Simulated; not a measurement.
# Ir3ScSi, PBEsol with spin-orbit coupling: a self-consistent calculation at fixed positions

Program: an electronic-structure code (development build), plane waves with its own PAW datasets. The cell is a known structure type with other elements put in, at an estimated volume. It was generated, and needn't be a real material.

## Input

Lengths are in Å, energies in eV and positions fractional. Keys for the starting density, mixing and convergence are left out.

```yaml
crystal:
  lattice:
    - [4.14779085, 0.0, 0.0]
    - [0.0, 4.14779085, 0.0]
    - [0.0, 0.0, 4.14779085]
  atoms:
    - { symbol: Ir, position: [0.0, 0.5, 0.5], spin: 1, spin_axis: [0.0, 0.0, 1.0] }
    - { symbol: Ir, position: [0.5, 0.0, 0.5], spin: 1, spin_axis: [0.0, 0.0, 1.0] }
    - { symbol: Ir, position: [0.5, 0.5, 0.0], spin: 1, spin_axis: [0.0, 0.0, 1.0] }
    - { symbol: Sc, position: [0.0, 0.0, 0.0] }
    - { symbol: Si, position: [0.5, 0.5, 0.5] }
kpoints:
  mp_grid: { grid: [4, 4, 4], shift: [0.5, 0.5, 0.5] }
magnetization:
  noncollinear: true
  spin_orbit: true
scf:
  occupations: { method: fermi_dirac }
hamiltonian:
  pseudopotentials: { kind: paw_fr }
  xc: pbesol
basis:
  ecutwfc: 420
```

## Result

- Free energy: -38222.2796 eV per cell, -7644.4559 eV per atom (its zero depends on the PAW datasets)
- Energy extrapolated to zero smearing: -38222.2660 eV per cell
- Valence electrons: 66
- k-points at the start of the run: 6
- Spin: spinor wavefunctions, with every site's spin moment under 0.01 μB

Electrons near each atom are the smooth valence density's integral over a sphere (radii in Å: Ir 1.40, Sc 1.40, Si 1.40). The spheres may overlap, only waves up to 11 Å⁻¹ are summed, and the values aren't ionic charges.

| Atom | Electrons |
|---|---|
| Ir 1 | 16.55 |
| Ir 2 | 16.55 |
| Ir 3 | 16.55 |
| Sc 4 | 9.60 |
| Si 5 | 7.47 |

Long-wave Fourier components of the smooth valence density, as its integral over the cell times exp(-iG·r), in electrons:

| h k l | d, Å | Re | Im |
|---|---|---|---|
| 0 0 1 | 4.148 | -6.89 | 0.00 |
| 0 1 0 | 4.148 | -6.89 | 0.00 |
| 1 0 0 | 4.148 | -6.89 | 0.00 |
| 0 1 1 | 2.933 | -2.55 | 0.00 |
| 0 1 -1 | 2.933 | -2.55 | 0.00 |
| 1 0 1 | 2.933 | -2.55 | 0.00 |
| 1 0 -1 | 2.933 | -2.55 | 0.00 |
| 1 1 0 | 2.933 | -2.55 | 0.00 |
| 1 -1 0 | 2.933 | -2.55 | 0.00 |
| 1 1 1 | 2.395 | 27.3 | 0.00 |
| 1 1 -1 | 2.395 | 27.3 | 0.00 |
| 1 -1 1 | 2.395 | 27.3 | 0.00 |
| 1 -1 -1 | 2.395 | 27.3 | 0.00 |
| 0 0 2 | 2.074 | 22.6 | 0.00 |

This state isn't known to be the ground state.
